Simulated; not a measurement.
# Ba2Ir2O6, a composed functional: a self-consistent calculation at fixed positions

Program: an electronic-structure code (development build), plane waves with its own PAW datasets. The cell is strained, with displaced atoms. It was generated, and needn't be a real material.

## Input

Lengths are in Å, energies in eV and positions fractional. Keys for the starting density, mixing and convergence are left out.

```yaml
crystal:
  lattice:
    - [8.155478, 0.002757, 0.001394]
    - [0.001379, 4.076418, -0.002791]
    - [0.000697, -0.002791, 4.072264]
  atoms:
    - { symbol: Ba, position: [0.25535, 0.516708, 0.505642] }
    - { symbol: Ba, position: [0.747566, 0.491367, 0.503499] }
    - { symbol: Ir, position: [0.006783, 0.000369, 0.996368] }
    - { symbol: Ir, position: [0.501807, 0.011411, 0.000412] }
    - { symbol: O, position: [0.008149, 0.486197, 0.991374] }
    - { symbol: O, position: [0.503325, 0.502331, 0.988296] }
    - { symbol: O, position: [0.243986, 0.988098, 0.007615] }
    - { symbol: O, position: [0.749623, 0.995791, 0.992509] }
    - { symbol: O, position: [0.00173, 0.011472, 0.500083] }
    - { symbol: O, position: [0.498714, 0.994108, 0.495629] }
kpoints:
  mp_grid: { grid: [3, 5, 5], shift: [0.5, 0.0, 0.0] }
magnetization:
  spin_polarized: false
scf:
  occupations: { method: fermi_dirac }
  lower_state_search: "off"
hamiltonian:
  pseudopotentials: { kind: paw }
  xc: { exchange: { rpw86: 0.84, slater: 0.16 }, correlation: vwn5 }
basis:
  ecutwfc: 420
```

## Result

- Free energy: -39575.4627 eV per cell, -3957.5463 eV per atom (its zero depends on the PAW datasets)
- Energy extrapolated to zero smearing: -39575.3183 eV per cell
- Valence electrons: 90
- k-points at the start of the run: 38
- Spin: not polarised

Electrons near each atom are the smooth valence density's integral over a sphere (radii in Å: Ba 1.40, Ir 1.40, O 0.95). The spheres may overlap, only waves up to 11 Å⁻¹ are summed, and the values aren't ionic charges.

| Atom | Electrons |
|---|---|
| Ba 1 | 7.43 |
| Ba 2 | 7.41 |
| Ir 3 | 16.24 |
| Ir 4 | 16.16 |
| O 5 | 5.73 |
| O 6 | 5.74 |
| O 7 | 5.76 |
| O 8 | 5.72 |
| O 9 | 5.73 |
| O 10 | 5.74 |

Long-wave Fourier components of the smooth valence density, as its integral over the cell times exp(-iG·r), in electrons:

| h k l | d, Å | Re | Im |
|---|---|---|---|
| 1 0 0 | 8.155 | -0.23 | -0.76 |
| 2 0 0 | 4.078 | 24.1 | -2.31 |
| 0 1 0 | 4.076 | 24.2 | -0.66 |
| 0 0 1 | 4.072 | 24.1 | 1.08 |
| 1 1 0 | 3.647 | 1.39 | -0.55 |
| 1 -1 0 | 3.645 | -0.55 | -0.03 |
| 1 0 1 | 3.644 | -0.02 | -0.09 |
| 1 0 -1 | 3.643 | 0.77 | -0.71 |
| 2 1 0 | 2.884 | 16.2 | -2.65 |
| 0 1 -1 | 2.883 | 16.3 | 0.11 |
| 2 -1 0 | 2.882 | 16.3 | 0.92 |
| 2 0 1 | 2.882 | 16.3 | -1.64 |
| 2 0 -1 | 2.881 | 16.2 | -2.55 |
| 0 1 1 | 2.879 | 16.3 | -1.26 |

This state isn't known to be the ground state.
